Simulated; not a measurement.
# Ir6Tb2B8, a composed functional: a self-consistent calculation at fixed positions

Program: an electronic-structure code (development build), plane waves with its own PAW datasets. The cell is a known structure type with other elements put in, then strained and with its atoms displaced. It was generated, and needn't be a real material.

## Input

Lengths are in Å, energies in eV and positions fractional. Keys for the starting density, mixing and convergence are left out.

```yaml
crystal:
  lattice:
    - [7.664605, -0.074693, -0.194661]
    - [-3.896988, 6.690306, 0.278637]
    - [-0.089929, 0.096717, 3.623838]
  atoms:
    - { symbol: Ir, position: [0.06942, 0.311576, 0.23972] }
    - { symbol: Ir, position: [0.736928, 0.064253, 0.746565] }
    - { symbol: Ir, position: [0.675368, 0.732701, 0.238911] }
    - { symbol: Ir, position: [0.927514, 0.668556, 0.768915] }
    - { symbol: Ir, position: [0.252343, 0.915952, 0.240724] }
    - { symbol: Ir, position: [0.347445, 0.25939, 0.736296] }
    - { symbol: Tb, position: [0.333357, 0.665585, 0.742596] }
    - { symbol: Tb, position: [0.667417, 0.344974, 0.258896] }
    - { symbol: B, position: [0.003599, 0.998518, 0.988959] }
    - { symbol: B, position: [0.998872, 0.998251, 0.496211] }
    - { symbol: B, position: [0.371021, 0.43903, 0.238424] }
    - { symbol: B, position: [0.953104, 0.393338, 0.755588] }
    - { symbol: B, position: [0.562211, 0.962347, 0.254242] }
    - { symbol: B, position: [0.60239, 0.565409, 0.734385] }
    - { symbol: B, position: [0.03724, 0.60821, 0.244355] }
    - { symbol: B, position: [0.438901, 0.044561, 0.767727] }
kpoints:
  mp_grid: { grid: [3, 3, 5], shift: [0.0, 0.5, 0.0] }
magnetization:
  spin_polarized: false
scf:
  occupations: { method: fermi_dirac }
  lower_state_search: "off"
hamiltonian:
  pseudopotentials: { kind: paw }
  xc: { exchange: slater, correlation: lyp }
basis:
  ecutwfc: 420
```

## Result

- Free energy: -89821.2350 eV per cell, -5613.8272 eV per atom (its zero depends on the PAW datasets)
- Energy extrapolated to zero smearing: -89820.4014 eV per cell
- Valence electrons: 164
- k-points at the start of the run: 23
- Spin: not polarised

Electrons near each atom are the smooth valence density's integral over a sphere (radii in Å: Ir 1.40, Tb 1.40, B 1.15). The spheres may overlap, only waves up to 11 Å⁻¹ are summed, and the values aren't ionic charges.

| Atom | Electrons |
|---|---|
| Ir 1 | 16.32 |
| Ir 2 | 16.30 |
| Ir 3 | 16.30 |
| Ir 4 | 16.40 |
| Ir 5 | 16.35 |
| Ir 6 | 16.33 |
| Tb 7 | 17.23 |
| Tb 8 | 17.26 |
| B 9 | 2.92 |
| B 10 | 2.91 |
| B 11 | 3.17 |
| B 12 | 2.97 |
| B 13 | 3.04 |
| B 14 | 3.21 |
| B 15 | 3.17 |
| B 16 | 3.12 |

Long-wave Fourier components of the smooth valence density, as its integral over the cell times exp(-iG·r), in electrons:

| h k l | d, Å | Re | Im |
|---|---|---|---|
| 1 -1 0 | 6.685 | -2.65 | -2.54 |
| 0 1 0 | 6.645 | -5.45 | 1.41 |
| 1 0 0 | 6.585 | -5.12 | 1.17 |
| 1 -2 0 | 3.864 | -6.12 | 4.54 |
| 2 -1 0 | 3.828 | -2.51 | 3.01 |
| 1 1 0 | 3.806 | -1.72 | -0.33 |
| 0 0 1 | 3.616 | 1.24 | 0.04 |
| 2 -2 0 | 3.342 | -25.5 | 0.08 |
| 0 2 0 | 3.322 | -24.1 | -0.54 |
| 2 0 0 | 3.292 | -22.2 | 0.43 |
| 1 -1 -1 | 3.278 | 8.17 | 1.51 |
| 0 1 1 | 3.250 | -7.49 | 3.19 |
| 1 0 -1 | 3.192 | -4.72 | 2.72 |
| 1 0 1 | 3.148 | 9.94 | -1.88 |

This state isn't known to be the ground state.
